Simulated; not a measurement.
# CaMgP2O6, BLYP: a self-consistent calculation at fixed positions

Program: an electronic-structure code (development build), plane waves with its own PAW datasets. The cell is a known structure type with other elements put in, at an estimated volume. It was generated, and needn't be a real material.

## Input

Lengths are in Å, energies in eV and positions fractional. Keys for the starting density, mixing and convergence are left out.

```yaml
crystal:
  lattice:
    - [2.545525, 4.408975, 0.0]
    - [-2.545525, 4.408975, 0.0]
    - [0.0, -2.939317, 5.556427]
  atoms:
    - { symbol: Ca, position: [0.0, 0.0, 0.0] }
    - { symbol: Mg, position: [0.5, 0.5, 0.5] }
    - { symbol: P, position: [0.2435, 0.2435, 0.7305] }
    - { symbol: P, position: [0.7565, 0.7565, 0.2695] }
    - { symbol: O, position: [0.7618, 0.7662, 0.8367] }
    - { symbol: O, position: [0.3087, 0.7618, 0.8367] }
    - { symbol: O, position: [0.7662, 0.3087, 0.8367] }
    - { symbol: O, position: [0.2382, 0.2338, 0.1633] }
    - { symbol: O, position: [0.6913, 0.2382, 0.1633] }
    - { symbol: O, position: [0.2338, 0.6913, 0.1633] }
kpoints:
  mp_grid: { grid: [4, 4, 3], shift: [0.5, 0.5, 0.0] }
magnetization:
  spin_polarized: false
scf:
  occupations: { method: fermi_dirac }
  lower_state_search: "off"
hamiltonian:
  pseudopotentials: { kind: paw }
  xc: blyp
basis:
  ecutwfc: 420
```

## Result

- Free energy: -8663.1083 eV per cell, -866.3108 eV per atom (its zero depends on the PAW datasets)
- Energy extrapolated to zero smearing: -8662.9887 eV per cell
- Valence electrons: 66
- k-points at the start of the run: 24
- Spin: not polarised

Electrons near each atom are the smooth valence density's integral over a sphere (radii in Å: Ca 1.40, Mg 1.40, P 1.39, O 0.95). The spheres may overlap, only waves up to 11 Å⁻¹ are summed, and the values aren't ionic charges.

| Atom | Electrons |
|---|---|
| Ca 1 | 11.46 |
| Mg 2 | 8.90 |
| P 3 | 3.58 |
| P 4 | 3.58 |
| O 5 | 5.50 |
| O 6 | 5.50 |
| O 7 | 5.50 |
| O 8 | 5.50 |
| O 9 | 5.50 |
| O 10 | 5.50 |

Long-wave Fourier components of the smooth valence density, as its integral over the cell times exp(-iG·r), in electrons:

| h k l | d, Å | Re | Im |
|---|---|---|---|
| 0 0 1 | 5.556 | 16.0 | 0.00 |
| 0 1 0 | 4.262 | -2.37 | 0.00 |
| 1 0 0 | 4.262 | -2.37 | 0.00 |
| 1 1 -1 | 4.262 | -2.37 | 0.00 |
| 0 1 -1 | 3.897 | 18.1 | 0.00 |
| 1 0 -1 | 3.897 | 18.1 | 0.00 |
| 1 1 0 | 3.897 | 18.1 | 0.00 |
| 0 1 1 | 3.029 | 7.03 | 0.00 |
| 1 0 1 | 3.029 | 7.03 | 0.00 |
| 1 1 -2 | 3.029 | 7.03 | 0.00 |
| 0 0 2 | 2.778 | -2.02 | 0.00 |
| 0 1 -2 | 2.659 | 7.26 | 0.00 |
| 1 0 -2 | 2.659 | 7.26 | 0.00 |
| 1 1 1 | 2.659 | 7.26 | 0.00 |

This state isn't known to be the ground state.
